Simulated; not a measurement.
# Os2Ir2, PBE: a self-consistent calculation at fixed positions

Program: an electronic-structure code (development build), plane waves with its own PAW datasets. The cell is a known structure type with other elements put in, at an estimated volume. It was generated, and needn't be a real material.

## Input

Lengths are in Å, energies in eV and positions fractional. Keys for the starting density, mixing and convergence are left out.

```yaml
crystal:
  lattice:
    - [3.925071, 0.0, 0.0]
    - [0.0, 3.925071, 0.0]
    - [0.0, 0.0, 3.709218]
  atoms:
    - { symbol: Os, position: [0.0, 0.5, 0.5] }
    - { symbol: Os, position: [0.5, 0.0, 0.5] }
    - { symbol: Ir, position: [0.0, 0.0, 0.0] }
    - { symbol: Ir, position: [0.5, 0.5, 0.0] }
kpoints:
  mp_grid: { grid: [5, 5, 5], shift: [0.0, 0.0, 0.0] }
magnetization:
  spin_polarized: false
scf:
  occupations: { method: fermi_dirac }
  lower_state_search: "off"
hamiltonian:
  pseudopotentials: { kind: paw }
  xc: pbe
basis:
  ecutwfc: 420
```

## Result

- Free energy: -46639.4438 eV per cell, -11659.8610 eV per atom (its zero depends on the PAW datasets)
- Energy extrapolated to zero smearing: -46639.3961 eV per cell
- Valence electrons: 66
- k-points at the start of the run: 18
- Spin: not polarised

Electrons near each atom are the smooth valence density's integral over a sphere (radii in Å: Os 1.40, Ir 1.40). The spheres may overlap, only waves up to 11 Å⁻¹ are summed, and the values aren't ionic charges.

| Atom | Electrons |
|---|---|
| Os 1 | 15.06 |
| Os 2 | 15.06 |
| Ir 3 | 16.25 |
| Ir 4 | 16.25 |

Long-wave Fourier components of the smooth valence density, as its integral over the cell times exp(-iG·r), in electrons:

| h k l | d, Å | Re | Im |
|---|---|---|---|
| 0 0 1 | 3.709 | 1.83 | 0.00 |
| 1 1 0 | 2.775 | 1.64 | 0.00 |
| 1 -1 0 | 2.775 | 1.64 | 0.00 |
| 1 1 1 | 2.222 | 25.6 | 0.00 |
| 1 1 -1 | 2.222 | 25.6 | 0.00 |
| 1 -1 1 | 2.222 | 25.6 | 0.00 |
| 1 -1 -1 | 2.222 | 25.6 | 0.00 |
| 0 2 0 | 1.962 | 20.7 | 0.00 |
| 2 0 0 | 1.962 | 20.7 | 0.00 |
| 0 0 2 | 1.855 | 18.4 | 0.00 |
| 0 2 1 | 1.735 | 0.91 | 0.00 |
| 0 2 -1 | 1.735 | 0.91 | 0.00 |
| 2 0 1 | 1.735 | 0.91 | 0.00 |
| 2 0 -1 | 1.735 | 0.91 | 0.00 |

This state isn't known to be the ground state.
